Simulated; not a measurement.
# Ta5Ge4, r2SCAN: a self-consistent calculation at fixed positions

Program: an electronic-structure code (development build), plane waves with its own PAW datasets. The cell is a known structure type with other elements put in, at an estimated volume. It was generated, and needn't be a real material.

## Input

Lengths are in Å, energies in eV and positions fractional. Keys for the starting density, mixing and convergence are left out.

```yaml
crystal:
  lattice:
    - [0.0, 0.0, 3.268092]
    - [4.721413, -4.721413, 1.634046]
    - [4.721413, 4.721413, -1.634046]
  atoms:
    - { symbol: Ta, position: [0.0, 0.0, 0.0] }
    - { symbol: Ta, position: [0.31212, 0.05866, 0.6829] }
    - { symbol: Ta, position: [0.37078, 0.3171, 0.05866] }
    - { symbol: Ta, position: [0.68788, 0.94134, 0.3171] }
    - { symbol: Ta, position: [0.62922, 0.6829, 0.94134] }
    - { symbol: Ge, position: [0.05161, 0.24427, 0.34749] }
    - { symbol: Ge, position: [0.29588, 0.65251, 0.24427] }
    - { symbol: Ge, position: [0.94839, 0.75573, 0.65251] }
    - { symbol: Ge, position: [0.70412, 0.34749, 0.75573] }
kpoints:
  mp_grid: { grid: [6, 3, 3], shift: [0.5, 0.5, 0.5] }
magnetization:
  spin_polarized: false
scf:
  occupations: { method: fermi_dirac }
  lower_state_search: "off"
hamiltonian:
  pseudopotentials: { kind: paw }
  xc: r2scan
basis:
  ecutwfc: 500
```

## Result

- Free energy: -66932.5729 eV per cell, -7436.9525 eV per atom (its zero depends on the PAW datasets)
- Energy extrapolated to zero smearing: -66932.4902 eV per cell
- Valence electrons: 121
- k-points at the start of the run: 27
- Spin: not polarised

Electrons near each atom are the smooth valence density's integral over a sphere (radii in Å: Ta 1.40, Ge 1.40). The spheres may overlap, only waves up to 11 Å⁻¹ are summed, and the values aren't ionic charges.

| Atom | Electrons |
|---|---|
| Ta 1 | 11.89 |
| Ta 2 | 11.65 |
| Ta 3 | 11.65 |
| Ta 4 | 11.65 |
| Ta 5 | 11.65 |
| Ge 6 | 13.42 |
| Ge 7 | 13.42 |
| Ge 8 | 13.42 |
| Ge 9 | 13.42 |

Long-wave Fourier components of the smooth valence density, as its integral over the cell times exp(-iG·r), in electrons:

| h k l | d, Å | Re | Im |
|---|---|---|---|
| 0 1 0 | 6.677 | 9.11 | 0.00 |
| 0 0 1 | 6.677 | 9.11 | 0.00 |
| 0 1 1 | 4.721 | -5.98 | 0.00 |
| 0 1 -1 | 4.721 | -5.98 | 0.00 |
| 0 2 0 | 3.338 | -18.9 | 0.00 |
| 0 0 2 | 3.338 | -18.9 | 0.00 |
| 1 0 0 | 3.088 | 5.27 | 0.00 |
| 1 0 -1 | 3.088 | 5.27 | 0.00 |
| 1 1 0 | 3.088 | 5.27 | 0.00 |
| 1 1 -1 | 3.088 | 5.27 | 0.00 |
| 0 1 2 | 2.986 | 13.1 | 0.00 |
| 0 1 -2 | 2.986 | -2.36 | 0.00 |
| 0 2 1 | 2.986 | -2.36 | 0.00 |
| 0 2 -1 | 2.986 | 13.1 | 0.00 |

This state isn't known to be the ground state.
